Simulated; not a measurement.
# NaCd4As3, PBE: a self-consistent calculation at fixed positions

Program: an electronic-structure code (development build), plane waves with its own PAW datasets. The cell matches entry 4326071 of the Crystallography Open Database, at 1.019 times its volume per atom.

## Input

Lengths are in Å, energies in eV and positions fractional. Keys for the starting density, mixing and convergence are left out.

```yaml
crystal:
  lattice:
    - [2.241243, 3.881941, 0.0]
    - [-2.241243, 3.881941, 0.0]
    - [0.0, -2.58796, 11.297283]
  atoms:
    - { symbol: Na, position: [0.5, 0.5, 0.5] }
    - { symbol: Cd, position: [0.09568, 0.09568, 0.28704] }
    - { symbol: Cd, position: [0.90432, 0.90432, 0.71296] }
    - { symbol: Cd, position: [0.29908, 0.29908, 0.89724] }
    - { symbol: Cd, position: [0.70092, 0.70092, 0.10276] }
    - { symbol: As, position: [0.22053, 0.22053, 0.66159] }
    - { symbol: As, position: [0.77947, 0.77947, 0.33841] }
    - { symbol: As, position: [0.0, 0.0, 0.0] }
kpoints:
  mp_grid: { grid: [5, 5, 2], shift: [0.0, 0.0, 0.0] }
magnetization:
  spin_polarized: false
scf:
  occupations: { method: fermi_dirac }
  lower_state_search: "off"
hamiltonian:
  pseudopotentials: { kind: paw }
  xc: pbe
basis:
  ecutwfc: 420
```

## Result

- Free energy: -49074.2694 eV per cell, -6134.2837 eV per atom (its zero depends on the PAW datasets)
- Energy extrapolated to zero smearing: -49074.2566 eV per cell
- Valence electrons: 134
- k-points at the start of the run: 18
- Spin: not polarised

Electrons near each atom are the smooth valence density's integral over a sphere (radii in Å: Na 1.40, Cd 1.40, As 1.40). The spheres may overlap, only waves up to 11 Å⁻¹ are summed, and the values aren't ionic charges.

| Atom | Electrons |
|---|---|
| Na 1 | 8.24 |
| Cd 2 | 18.77 |
| Cd 3 | 18.77 |
| Cd 4 | 18.70 |
| Cd 5 | 18.70 |
| As 6 | 14.10 |
| As 7 | 14.10 |
| As 8 | 14.02 |

Long-wave Fourier components of the smooth valence density, as its integral over the cell times exp(-iG·r), in electrons:

| h k l | d, Å | Re | Im |
|---|---|---|---|
| 0 0 1 | 11.297 | 12.4 | 0.00 |
| 0 0 2 | 5.649 | -12.3 | 0.00 |
| 0 1 0 | 3.857 | 24.8 | 0.00 |
| 1 0 0 | 3.857 | 24.8 | 0.00 |
| 1 1 -1 | 3.857 | 24.8 | 0.00 |
| 0 1 -1 | 3.784 | -16.7 | 0.00 |
| 1 0 -1 | 3.784 | -16.7 | 0.00 |
| 1 1 0 | 3.784 | -16.7 | 0.00 |
| 0 0 3 | 3.766 | 35.9 | 0.00 |
| 0 1 1 | 3.529 | 22.5 | 0.00 |
| 1 1 -2 | 3.529 | 22.5 | 0.00 |
| 1 0 1 | 3.529 | 22.5 | 0.00 |
| 0 1 -2 | 3.369 | -36.2 | 0.00 |
| 1 0 -2 | 3.369 | -36.2 | 0.00 |

This state isn't known to be the ground state.
